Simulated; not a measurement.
# Ir4Fe4Se8, PBE: a self-consistent calculation at fixed positions

Program: an electronic-structure code (development build), plane waves with its own PAW datasets. The cell is a known structure type with other elements put in, at an estimated volume. It was generated, and needn't be a real material.

## Input

Lengths are in Å, energies in eV and positions fractional. Keys for the starting density, mixing and convergence are left out.

```yaml
crystal:
  lattice:
    - [5.575752, 0.0, 0.0]
    - [0.0, 5.575752, 0.0]
    - [0.0, 0.0, 11.140412]
  atoms:
    - { symbol: Ir, position: [0.0, 0.0, 0.0] }
    - { symbol: Ir, position: [0.0, 0.0, 0.5] }
    - { symbol: Ir, position: [0.0, 0.0, 0.25] }
    - { symbol: Ir, position: [0.0, 0.0, 0.75] }
    - { symbol: Fe, position: [0.0, 0.5, 0.0001] }
    - { symbol: Fe, position: [0.5, 0.0, 0.9999] }
    - { symbol: Fe, position: [0.0, 0.5, 0.4999] }
    - { symbol: Fe, position: [0.5, 0.0, 0.5001] }
    - { symbol: Se, position: [0.2487, 0.2597, 0.1254] }
    - { symbol: Se, position: [0.2597, 0.7513, 0.8746] }
    - { symbol: Se, position: [0.7513, 0.7403, 0.1254] }
    - { symbol: Se, position: [0.7403, 0.2487, 0.8746] }
    - { symbol: Se, position: [0.2487, 0.7403, 0.3746] }
    - { symbol: Se, position: [0.2597, 0.2487, 0.6254] }
    - { symbol: Se, position: [0.7513, 0.2597, 0.3746] }
    - { symbol: Se, position: [0.7403, 0.7513, 0.6254] }
kpoints:
  mp_grid: { grid: [3, 3, 2], shift: [0.5, 0.5, 0.0] }
magnetization:
  spin_polarized: false
scf:
  occupations: { method: fermi_dirac }
  lower_state_search: "off"
hamiltonian:
  pseudopotentials: { kind: paw }
  xc: pbe
basis:
  ecutwfc: 420
```

## Result

- Free energy: -109414.9748 eV per cell, -6838.4359 eV per atom (its zero depends on the PAW datasets)
- Energy extrapolated to zero smearing: -109414.6702 eV per cell
- Valence electrons: 260
- k-points at the start of the run: 6
- Spin: not polarised

Electrons near each atom are the smooth valence density's integral over a sphere (radii in Å: Ir 1.40, Fe 1.40, Se 1.40). The spheres may overlap, only waves up to 11 Å⁻¹ are summed, and the values aren't ionic charges.

| Atom | Electrons |
|---|---|
| Ir 1 | 16.19 |
| Ir 2 | 16.19 |
| Ir 3 | 16.09 |
| Ir 4 | 16.09 |
| Fe 5 | 15.72 |
| Fe 6 | 15.72 |
| Fe 7 | 15.72 |
| Fe 8 | 15.72 |
| Se 9 | 15.20 |
| Se 10 | 15.20 |
| Se 11 | 15.20 |
| Se 12 | 15.20 |
| Se 13 | 15.20 |
| Se 14 | 15.20 |
| Se 15 | 15.20 |
| Se 16 | 15.20 |

Long-wave Fourier components of the smooth valence density, as its integral over the cell times exp(-iG·r), in electrons:

| h k l | d, Å | Re | Im |
|---|---|---|---|
| 0 1 0 | 5.576 | 54.5 | 0.00 |
| 1 0 0 | 5.576 | 54.5 | 0.00 |
| 0 0 2 | 5.570 | 56.7 | 0.00 |
| 0 1 1 | 4.986 | 0.00 | 2.71 |
| 0 1 -1 | 4.986 | 0.00 | -2.71 |
| 1 0 1 | 4.986 | 0.00 | -2.71 |
| 1 0 -1 | 4.986 | 0.00 | 2.71 |
| 1 1 0 | 3.943 | -3.05 | 0.00 |
| 1 -1 0 | 3.943 | -3.05 | 0.00 |
| 0 1 2 | 3.941 | -0.07 | 0.00 |
| 0 1 -2 | 3.941 | -0.07 | 0.00 |
| 1 0 2 | 3.941 | -0.07 | 0.00 |
| 1 0 -2 | 3.941 | -0.07 | 0.00 |
| 1 1 2 | 3.218 | -47.6 | 90.1 |

This state isn't known to be the ground state.
